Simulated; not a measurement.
# Ba2S5GaTa2, HSE06: a self-consistent calculation at fixed positions

Program: an electronic-structure code (development build), plane waves with its own PAW datasets. The cell is a crystal's, with a point defect. It was generated, and needn't be a real material.

## Input

Lengths are in Å, energies in eV and positions fractional. Keys for the starting density, mixing and convergence are left out.

```yaml
crystal:
  lattice:
    - [6.714074, -0.032258, 0.010406]
    - [-3.384973, 5.865264, -0.111219]
    - [0.008731, -0.102711, 5.743979]
  atoms:
    - { symbol: Ba, position: [0.334546, 0.660516, 0.753614] }
    - { symbol: Ba, position: [0.667977, 0.332404, 0.242952] }
    - { symbol: S, position: [0.177319, 0.342597, 0.254051] }
    - { symbol: S, position: [0.832712, 0.169807, 0.759235] }
    - { symbol: S, position: [0.662843, 0.823909, 0.245804] }
    - { symbol: Ga, position: [0.839905, 0.661304, 0.758584] }
    - { symbol: S, position: [0.165974, 0.830304, 0.248724] }
    - { symbol: S, position: [0.325804, 0.168348, 0.745176] }
    - { symbol: Ta, position: [0.004792, 0.999855, 0.00791] }
    - { symbol: Ta, position: [0.000413, 0.998276, 0.501367] }
kpoints:
  mp_grid: { grid: [2, 2, 2], shift: [0, 0, 0] }
magnetization:
  spin_polarized: false
scf:
  occupations: { method: gaussian, width: 0.0282 }
hamiltonian:
  pseudopotentials: { kind: paw }
  xc: hse06
basis:
  ecutwfc: 420
```

## Result

The hybrid ran on the mesh above. Its free energy and density were then corrected to a 3×3×3 mesh, by adding the change that a PBE run showed between the two meshes.

- Free energy: -40082.2548 eV per cell, -4008.2255 eV per atom (its zero depends on the PAW datasets)
- Valence electrons: 89
- k-points at the start of the run: 8
- Spin: not polarised

Electrons near each atom are the smooth valence density's integral over a sphere (radii in Å: Ba 1.40, S 1.32, Ga 1.40, Ta 1.40). The spheres may overlap, only waves up to 11 Å⁻¹ are summed, and the values aren't ionic charges.

| Atom | Electrons |
|---|---|
| Ba 1 | 7.32 |
| Ba 2 | 7.32 |
| S 3 | 5.49 |
| S 4 | 5.47 |
| S 5 | 5.51 |
| Ga 6 | 12.25 |
| S 7 | 5.53 |
| S 8 | 5.57 |
| Ta 9 | 11.52 |
| Ta 10 | 11.49 |

Long-wave Fourier components of the smooth valence density, as its integral over the cell times exp(-iG·r), in electrons:

| h k l | d, Å | Re | Im |
|---|---|---|---|
| 1 -1 0 | 5.846 | 22.0 | -6.51 |
| 0 1 0 | 5.846 | 14.3 | 5.92 |
| 1 0 0 | 5.798 | 22.5 | 5.03 |
| 0 0 1 | 5.741 | 1.28 | 6.25 |
| 0 1 -1 | 4.172 | 7.24 | 4.13 |
| 1 -1 1 | 4.139 | 3.28 | 2.06 |
| 1 0 -1 | 4.112 | 3.40 | -2.88 |
| 1 -1 -1 | 4.055 | -3.66 | -3.06 |
| 1 0 1 | 4.049 | -3.03 | 4.49 |
| 0 1 1 | 4.024 | -7.75 | -3.30 |
| 1 -2 0 | 3.385 | 10.1 | -0.23 |
| 2 -1 0 | 3.357 | 22.9 | -2.61 |
| 1 1 0 | 3.357 | 9.95 | 0.21 |
| 1 -2 1 | 2.958 | -1.33 | -6.62 |

This state isn't known to be the ground state.
